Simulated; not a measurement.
# H4Pd4, PBEsol: a self-consistent calculation at fixed positions

Program: an electronic-structure code (development build), plane waves with its own PAW datasets. The cell is strained, with displaced atoms. It was generated, and needn't be a real material.

## Input

Lengths are in Å, energies in eV and positions fractional. Keys for the starting density, mixing and convergence are left out.

```yaml
crystal:
  lattice:
    - [-0.106499, -0.095982, 3.929041]
    - [4.058091, -0.107881, -0.106499]
    - [1.867915, 3.846878, 1.815289]
  atoms:
    - { symbol: H, position: [0.913833, 0.073695, 0.081357] }
    - { symbol: H, position: [0.470058, 0.538505, 0.958187] }
    - { symbol: H, position: [0.752876, 0.280987, 0.497911] }
    - { symbol: H, position: [0.270832, 0.746285, 0.475555] }
    - { symbol: Pd, position: [0.235721, 0.317976, 0.525031] }
    - { symbol: Pd, position: [0.765021, 0.765288, 0.442905] }
    - { symbol: Pd, position: [0.507013, 0.967779, 0.97697] }
    - { symbol: Pd, position: [0.931631, 0.463108, 0.033538] }
kpoints:
  mp_grid: { grid: [5, 5, 5], shift: [0.0, 0.5, 0.0] }
magnetization:
  spin_polarized: false
scf:
  occupations: { method: fermi_dirac }
  lower_state_search: "off"
hamiltonian:
  pseudopotentials: { kind: paw }
  xc: pbesol
basis:
  ecutwfc: 420
```

## Result

- Free energy: -27688.1115 eV per cell, -3461.0139 eV per atom (its zero depends on the PAW datasets)
- Energy extrapolated to zero smearing: -27688.0788 eV per cell
- Valence electrons: 76
- k-points at the start of the run: 63
- Spin: not polarised

Electrons near each atom are the smooth valence density's integral over a sphere (radii in Å: H 0.66, Pd 1.40). The spheres may overlap, only waves up to 11 Å⁻¹ are summed, and the values aren't ionic charges.

| Atom | Electrons |
|---|---|
| H 1 | 0.88 |
| H 2 | 0.63 |
| H 3 | 0.67 |
| H 4 | 0.68 |
| Pd 5 | 17.75 |
| Pd 6 | 17.92 |
| Pd 7 | 17.69 |
| Pd 8 | 17.90 |

Long-wave Fourier components of the smooth valence density, as the integral over the cell of the density times exp(-iG·r), in electrons:

| h k l | d, Å | Re | Im |
|---|---|---|---|
| 0 0 1 | 3.941 | 0.51 | -3.90 |
| 0 1 0 | 3.686 | -4.36 | 0.61 |
| 1 0 0 | 3.584 | 1.08 | 6.29 |
| 0 1 1 | 3.522 | 9.78 | 1.85 |
| 1 0 1 | 3.442 | 4.06 | 1.65 |
| 1 -1 0 | 2.898 | -1.23 | 7.00 |
| 1 1 1 | 2.742 | 0.09 | -11.3 |
| 1 -1 1 | 2.337 | -33.5 | -4.76 |
| 1 1 0 | 2.332 | -31.8 | -2.43 |
| 1 -1 -1 | 2.332 | -30.9 | -2.12 |
| 0 1 -1 | 2.262 | -0.51 | -2.47 |
| 1 0 -1 | 2.236 | -7.58 | 7.85 |
| 1 1 2 | 2.177 | -27.9 | -4.93 |
| 0 1 2 | 2.150 | -11.8 | 5.47 |

This state isn't known to be the ground state.
